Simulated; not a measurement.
# YTe, a composed functional: a self-consistent calculation at fixed positions

Program: an electronic-structure code (development build), plane waves with its own PAW datasets. The cell is a known structure type with other elements put in, then strained and with its atoms displaced. It was generated, and needn't be a real material.

## Input

Lengths are in Å, energies in eV and positions fractional. Keys for the starting density, mixing and convergence are left out.

```yaml
crystal:
  lattice:
    - [-0.01606, 3.126647, 3.11887]
    - [3.152707, -0.02475, 3.127561]
    - [3.14427, 3.126901, -0.016313]
  atoms:
    - { symbol: "Y", position: [0.990904, 0.028971, 0.98563] }
    - { symbol: Te, position: [0.480426, 0.497164, 0.513816] }
kpoints:
  mp_grid: { grid: [5, 5, 5], shift: [0.0, 0.0, 0.0] }
magnetization:
  spin_polarized: false
scf:
  occupations: { method: tetrahedron }
  lower_state_search: "off"
hamiltonian:
  pseudopotentials: { kind: paw }
  xc: { exchange: { rpw86: 0.85, pbe: 0.15 }, correlation: pbe }
basis:
  ecutwfc: 420
```

## Result

- Free energy: -10907.5657 eV per cell, -5453.7829 eV per atom (its zero depends on the PAW datasets)
- Valence electrons: 27
- k-points at the start of the run: 63
- Spin: not polarised

Electrons near each atom are the smooth valence density's integral over a sphere (radii in Å: Y 1.40, Te 1.40). The spheres may overlap, only waves up to 11 Å⁻¹ are summed, and the values aren't ionic charges.

| Atom | Electrons |
|---|---|
| Y 1 | 8.83 |
| Te 2 | 14.26 |

Long-wave Fourier components of the smooth valence density, as its integral over the cell times exp(-iG·r), in electrons:

| h k l | d, Å | Re | Im |
|---|---|---|---|
| 0 1 0 | 3.644 | -4.72 | -1.37 |
| 0 0 1 | 3.632 | -4.60 | 1.54 |
| 1 0 0 | 3.631 | -4.54 | -0.99 |
| 1 1 1 | 3.606 | -4.59 | -0.81 |
| 0 1 1 | 3.156 | 15.3 | -1.18 |
| 1 0 1 | 3.139 | 15.2 | 1.16 |
| 1 1 0 | 3.131 | 15.0 | 0.67 |
| 1 -1 0 | 2.235 | 10.2 | 1.55 |
| 0 1 -1 | 2.226 | 10.2 | -0.21 |
| 1 0 -1 | 2.226 | 10.2 | 1.32 |
| 1 2 1 | 2.220 | 10.2 | -0.25 |
| 1 1 2 | 2.217 | 10.3 | -0.03 |
| 2 1 1 | 2.208 | 10.1 | 1.28 |
| 0 2 1 | 1.905 | -3.04 | -0.44 |

This state isn't known to be the ground state.
